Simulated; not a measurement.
# S6Ag2Cl2Zr4, r2SCAN: a self-consistent calculation at fixed positions

Program: an electronic-structure code (development build), plane waves with its own PAW datasets. The cell is a known structure type with other elements put in, then strained and with its atoms displaced. It was generated, and needn't be a real material.

## Input

Lengths are in Å, energies in eV and positions fractional. Keys for the starting density, mixing and convergence are left out.

```yaml
crystal:
  lattice:
    - [7.263655, -0.002765, -0.018984]
    - [-0.001424, 3.884715, -0.000209]
    - [-2.335489, 0.00033, 9.982443]
  atoms:
    - { symbol: S, position: [0.031007, 0.213641, 0.132237] }
    - { symbol: S, position: [0.96299, 0.724789, 0.836857] }
    - { symbol: Ag, position: [0.050178, 0.288814, 0.410654] }
    - { symbol: Ag, position: [0.956591, 0.782204, 0.612514] }
    - { symbol: S, position: [0.670438, 0.203201, 0.583925] }
    - { symbol: S, position: [0.303817, 0.699352, 0.415728] }
    - { symbol: S, position: [0.195085, 0.25837, 0.671369] }
    - { symbol: S, position: [0.80909, 0.696013, 0.333649] }
    - { symbol: Cl, position: [0.577574, 0.231636, 0.895143] }
    - { symbol: Cl, position: [0.401245, 0.718284, 0.096733] }
    - { symbol: Zr, position: [0.547882, 0.234503, 0.347226] }
    - { symbol: Zr, position: [0.463039, 0.771635, 0.655086] }
    - { symbol: Zr, position: [0.162379, 0.222082, 0.887926] }
    - { symbol: Zr, position: [0.852127, 0.742564, 0.063008] }
kpoints:
  mp_grid: { grid: [3, 5, 2], shift: [0.0, 0.0, 0.5] }
magnetization:
  spin_polarized: false
scf:
  occupations: { method: fermi_dirac, width: 0.0967 }
  lower_state_search: "off"
hamiltonian:
  pseudopotentials: { kind: paw }
  xc: r2scan
basis:
  ecutwfc: 500
```

## Result

- Free energy: -39604.5857 eV per cell, -2828.8990 eV per atom (its zero depends on the PAW datasets)
- Energy extrapolated to zero smearing: -39604.4488 eV per cell
- Valence electrons: 136
- k-points at the start of the run: 15
- Spin: not polarised

Electrons near each atom are the smooth valence density's integral over a sphere (radii in Å: S 1.32, Ag 1.40, Cl 1.28, Zr 1.40). The spheres may overlap, only waves up to 11 Å⁻¹ are summed, and the values aren't ionic charges.

| Atom | Electrons |
|---|---|
| S 1 | 5.62 |
| S 2 | 5.74 |
| Ag 3 | 18.17 |
| Ag 4 | 18.21 |
| S 5 | 5.57 |
| S 6 | 5.49 |
| S 7 | 5.67 |
| S 8 | 5.47 |
| Cl 9 | 6.23 |
| Cl 10 | 6.20 |
| Zr 11 | 9.85 |
| Zr 12 | 9.92 |
| Zr 13 | 10.19 |
| Zr 14 | 10.09 |

Long-wave Fourier components of the smooth valence density, as its integral over the cell times exp(-iG·r), in electrons:

| h k l | d, Å | Re | Im |
|---|---|---|---|
| 0 0 1 | 9.976 | -21.1 | 6.09 |
| 1 0 0 | 7.068 | 24.4 | -1.51 |
| 1 0 -1 | 6.519 | -11.8 | -1.60 |
| 1 0 1 | 5.227 | -2.52 | 3.23 |
| 0 0 2 | 4.988 | 11.5 | 0.96 |
| 1 0 -2 | 4.606 | 1.15 | 2.19 |
| 0 1 0 | 3.885 | 0.46 | 0.04 |
| 1 0 2 | 3.694 | 18.1 | 0.24 |
| 0 1 -1 | 3.620 | 12.7 | -4.52 |
| 0 1 1 | 3.620 | -10.5 | 8.58 |
| 2 0 -1 | 3.603 | -17.0 | 2.29 |
| 2 0 0 | 3.534 | 30.5 | -1.13 |
| 1 -1 0 | 3.405 | 10.7 | 0.41 |
| 1 1 0 | 3.403 | -14.0 | 3.41 |

This state isn't known to be the ground state.
